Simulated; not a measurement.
# SmAl2Si2, r2SCAN: a self-consistent calculation at fixed positions

Program: an electronic-structure code (development build), plane waves with its own PAW datasets. The cell is a slab in vacuum. It was generated, and needn't be a real material.

## Input

Lengths are in Å, energies in eV and positions fractional. Keys for the starting density, mixing and convergence are left out.

```yaml
crystal:
  lattice:
    - [4.197472, 0.0, 0.0]
    - [-2.25204, 3.44932, 0.0]
    - [0.0, 0.0, 15.924847]
  atoms:
    - { symbol: Sm, position: [0.042388, 0.989973, 0.188848], spin: 5.0 }
    - { symbol: Al, position: [0.326852, 0.632008, 0.049785] }
    - { symbol: Al, position: [0.727538, 0.370421, 0.353604] }
    - { symbol: Si, position: [0.333783, 0.681371, 0.312449] }
    - { symbol: Si, position: [0.673616, 0.309188, 0.091783] }
kpoints:
  mp_grid: { grid: [5, 5, 1], shift: [0.0, 0.5, 0.0] }
magnetization:
  spin_polarized: true
scf:
  occupations: { method: fermi_dirac }
hamiltonian:
  pseudopotentials: { kind: paw }
  xc: r2scan
basis:
  ecutwfc: 500
```

## Result

- Free energy: -10616.5370 eV per cell, -2123.3074 eV per atom (its zero depends on the PAW datasets)
- Energy extrapolated to zero smearing: -10616.4897 eV per cell
- Valence electrons: 30
- k-points at the start of the run: 13
- Spin: collinear
- Total spin moment of the cell: about 6.0 μB

Electrons near each atom are the smooth valence density's integral over a sphere (radii in Å: Sm 1.40, Al 1.40, Si 1.40). The spheres may overlap, only waves up to 11 Å⁻¹ are summed, and the values aren't ionic charges. The spin moments are the program's own, from other spheres that don't overlap.

| Atom | Electrons | Spin moment, μB |
|---|---|---|
| Sm 1 | 13.82 | 5.42 |
| Al 2 | 2.12 | 0.07 |
| Al 3 | 2.10 | 0.02 |
| Si 4 | 3.48 | -0.04 |
| Si 5 | 3.59 | -0.04 |

Long-wave Fourier components of the smooth valence density, as the integral over the cell of the density times exp(-iG·r), in electrons:

| h k l | d, Å | Re | Im |
|---|---|---|---|
| 0 0 1 | 15.925 | 8.55 | -23.2 |
| 0 0 2 | 7.962 | -10.1 | -9.80 |
| 0 0 3 | 5.308 | -6.85 | 1.43 |
| 0 0 4 | 3.981 | -1.70 | 5.63 |
| 1 -1 0 | 3.656 | 6.56 | -3.06 |
| 1 -1 1 | 3.563 | 0.33 | -8.49 |
| 1 -1 -1 | 3.563 | 5.72 | 4.94 |
| 1 0 0 | 3.515 | 7.56 | -2.55 |
| 0 1 0 | 3.449 | 7.55 | 0.59 |
| 1 0 1 | 3.432 | 0.40 | -7.67 |
| 1 0 -1 | 3.432 | 5.50 | 7.15 |
| 0 1 1 | 3.371 | 4.05 | -8.20 |
| 0 1 -1 | 3.371 | 2.38 | 6.72 |
| 1 -1 2 | 3.322 | -9.34 | -4.59 |

This state isn't known to be the ground state. An open f shell has many self-consistent states, and a run often ends in a higher one.
